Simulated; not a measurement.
# NLu, LC-ωPBE: a self-consistent calculation at fixed positions

Program: an electronic-structure code (development build), plane waves with its own PAW datasets. The system is an isolated atom, molecule or cluster in a periodic box.

## Input

Lengths are in Å, energies in eV and positions fractional. Keys for the starting density, mixing and convergence are left out.

```yaml
crystal:
  lattice:
    - [11.930681, 0.0, 0.0]
    - [0.0, 11.930681, 0.0]
    - [0.0, 0.0, 11.930681]
  atoms:
    - { symbol: "N", position: [0.5, 0.5, 0.394532157], spin: 2.0 }
    - { symbol: Lu, position: [0.5, 0.5, 0.605467843] }
kpoints:
  mp_grid: { grid: [1, 1, 1], shift: [0, 0, 0] }
magnetization:
  spin_polarized: true
scf:
  occupations: { method: fermi_dirac }
hamiltonian:
  pseudopotentials: { kind: paw }
  xc: lc_wpbe
basis:
  ecutwfc: 420
```

## Result

- Free energy: -15101.8669 eV per cell, -7550.9334 eV per atom (its zero depends on the PAW datasets)
- Energy extrapolated to zero smearing: -15101.8669 eV per cell
- Valence electrons: 30
- k-points at the start of the run: 1
- Spin: collinear
- Total spin moment of the cell: about 2.0 μB

Electrons near each atom are the smooth valence density's integral over a sphere (radii in Å: N 1.02, Lu 1.40). The spheres may overlap, only waves up to 11 Å⁻¹ are summed, and the values aren't ionic charges. The spin moments are the program's own, from other spheres that don't overlap.

| Atom | Electrons | Spin moment, μB |
|---|---|---|
| N 1 | 4.29 | 1.60 |
| Lu 2 | 22.50 | -0.01 |

Long-wave Fourier components of the smooth valence density, as its integral over the cell times exp(-iG·r), in electrons:

| h k l | d, Å | Re | Im |
|---|---|---|---|
| 0 0 1 | 11.931 | -22.8 | 11.5 |
| 0 1 0 | 11.931 | -29.0 | 0.00 |
| 1 0 0 | 11.931 | -29.0 | 0.00 |
| 0 1 1 | 8.436 | 22.1 | -11.1 |
| 0 1 -1 | 8.436 | 22.1 | 11.1 |
| 1 0 1 | 8.436 | 22.1 | -11.1 |
| 1 0 -1 | 8.436 | 22.1 | 11.1 |
| 1 1 0 | 8.436 | 28.2 | 0.00 |
| 1 -1 0 | 8.436 | 28.2 | 0.00 |
| 1 1 1 | 6.888 | -21.5 | 10.8 |
| 1 1 -1 | 6.888 | -21.5 | -10.8 |
| 1 -1 1 | 6.888 | -21.5 | 10.8 |
| 1 -1 -1 | 6.888 | -21.5 | -10.8 |
| 0 0 2 | 5.965 | 6.26 | -16.7 |

This state isn't known to be the ground state.
